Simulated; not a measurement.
# I2N2Hf2, r2SCAN: a self-consistent calculation at fixed positions

Program: an electronic-structure code (development build), plane waves with its own PAW datasets. The cell is a known structure type with other elements put in, at an estimated volume. It was generated, and needn't be a real material.

## Input

Lengths are in Å, energies in eV and positions fractional. Keys for the starting density, mixing and convergence are left out.

```yaml
crystal:
  lattice:
    - [4.448219, 0.0, 0.0]
    - [0.0, 3.847847, 0.0]
    - [0.0, 0.0, 9.340558]
  atoms:
    - { symbol: I, position: [0.25, 0.25, 0.3393] }
    - { symbol: I, position: [0.75, 0.75, 0.6607] }
    - { symbol: "N", position: [0.25, 0.25, 0.959] }
    - { symbol: "N", position: [0.75, 0.75, 0.041] }
    - { symbol: Hf, position: [0.25, 0.75, 0.1] }
    - { symbol: Hf, position: [0.75, 0.25, 0.9] }
kpoints:
  mp_grid: { grid: [4, 5, 2], shift: [0.5, 0.0, 0.0] }
magnetization:
  spin_polarized: false
scf:
  occupations: { method: gaussian, width: 0.0209 }
  lower_state_search: "off"
hamiltonian:
  pseudopotentials: { kind: paw }
  xc: r2scan
basis:
  ecutwfc: 500
```

## Result

- Free energy: -47300.2254 eV per cell, -7883.3709 eV per atom (its zero depends on the PAW datasets)
- Energy extrapolated to zero smearing: -47300.2254 eV per cell
- Valence electrons: 96
- k-points at the start of the run: 12
- Spin: not polarised

Electrons near each atom are the smooth valence density's integral over a sphere (radii in Å: I 1.40, N 1.02, Hf 1.40). The spheres may overlap, only waves up to 11 Å⁻¹ are summed, and the values aren't ionic charges.

| Atom | Electrons |
|---|---|
| I 1 | 15.15 |
| I 2 | 15.15 |
| N 3 | 4.83 |
| N 4 | 4.83 |
| Hf 5 | 23.75 |
| Hf 6 | 23.75 |

Long-wave Fourier components of the smooth valence density, as its integral over the cell times exp(-iG·r), in electrons:

| h k l | d, Å | Re | Im |
|---|---|---|---|
| 0 0 1 | 9.341 | 32.2 | 0.00 |
| 0 0 2 | 4.670 | 9.21 | 0.00 |
| 1 0 1 | 4.016 | -42.5 | 0.00 |
| 1 0 -1 | 4.016 | 42.5 | 0.00 |
| 0 1 1 | 3.558 | 4.73 | 0.00 |
| 0 1 -1 | 3.558 | -4.73 | 0.00 |
| 1 0 2 | 3.221 | -11.4 | 0.00 |
| 1 0 -2 | 3.221 | 11.4 | 0.00 |
| 0 0 3 | 3.114 | 15.1 | 0.00 |
| 0 1 2 | 2.970 | 54.2 | 0.00 |
| 0 1 -2 | 2.970 | -54.2 | 0.00 |
| 1 1 0 | 2.910 | 7.32 | 0.00 |
| 1 -1 0 | 2.910 | -7.32 | 0.00 |
| 1 1 1 | 2.778 | 30.2 | 0.00 |

This state isn't known to be the ground state.
